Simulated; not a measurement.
# Al2ZnSe4, PBEsol: a self-consistent calculation at fixed positions

Program: an electronic-structure code (development build), plane waves with its own PAW datasets. The cell is a known structure type with other elements put in, then strained and with its atoms displaced. It was generated, and needn't be a real material.

## Input

Lengths are in Å, energies in eV and positions fractional. Keys for the starting density, mixing and convergence are left out.

```yaml
crystal:
  lattice:
    - [-0.070373, 5.614087, -0.041569]
    - [5.655175, -0.070373, -0.036217]
    - [2.829286, 2.814192, -5.70403]
  atoms:
    - { symbol: Al, position: [0.500085, 0.500413, 0.999755] }
    - { symbol: Zn, position: [0.001912, 0.999334, 0.998064] }
    - { symbol: Al, position: [0.749546, 0.254899, 0.500265] }
    - { symbol: Se, position: [0.366918, 0.368416, 0.754203] }
    - { symbol: Se, position: [0.626268, 0.130686, 0.248695] }
    - { symbol: Se, position: [0.874588, 0.873749, 0.750252] }
    - { symbol: Se, position: [0.133642, 0.619267, 0.247072] }
kpoints:
  mp_grid: { grid: [4, 4, 3], shift: [0.5, 0.0, 0.5] }
magnetization:
  spin_polarized: false
scf:
  occupations: { method: methfessel_paxton, width: 0.2456 }
  lower_state_search: "off"
hamiltonian:
  pseudopotentials: { kind: paw }
  xc: pbesol
total_charge: -2
basis:
  ecutwfc: 420
```

## Result

- Free energy: -26016.3335 eV per cell, -3716.6191 eV per atom (its zero depends on the PAW datasets)
- Energy extrapolated to zero smearing: -26016.3330 eV per cell
- Valence electrons: 84
- k-points at the start of the run: 24
- Spin: not polarised

Electrons near each atom are the smooth valence density's integral over a sphere (radii in Å: Al 1.40, Zn 1.40, Se 1.40). The spheres may overlap, only waves up to 11 Å⁻¹ are summed, and the values aren't ionic charges.

| Atom | Electrons |
|---|---|
| Al 1 | 2.36 |
| Zn 2 | 11.54 |
| Al 3 | 2.28 |
| Se 4 | 15.22 |
| Se 5 | 15.18 |
| Se 6 | 15.20 |
| Se 7 | 15.22 |

Long-wave Fourier components of the smooth valence density, as its integral over the cell times exp(-iG·r), in electrons:

| h k l | d, Å | Re | Im |
|---|---|---|---|
| 0 0 1 | 5.664 | 11.4 | 0.11 |
| 0 1 1 | 5.085 | 8.04 | 2.64 |
| 1 0 1 | 5.059 | 8.61 | -0.98 |
| 0 1 0 | 5.032 | 8.30 | -2.54 |
| 1 0 0 | 4.999 | 8.71 | 0.55 |
| 1 -1 0 | 4.034 | 9.67 | 0.66 |
| 1 1 1 | 3.934 | 9.55 | -1.32 |
| 1 -1 1 | 3.288 | 10.9 | 46.1 |
| 1 -1 -1 | 3.284 | 9.50 | -46.2 |
| 1 1 2 | 3.261 | 10.5 | -45.8 |
| 1 1 0 | 3.201 | 9.46 | 45.3 |
| 0 1 2 | 3.159 | 8.92 | 0.42 |
| 1 0 2 | 3.155 | 8.31 | 0.74 |
| 0 1 -1 | 3.121 | 8.11 | -0.63 |

This state isn't known to be the ground state.
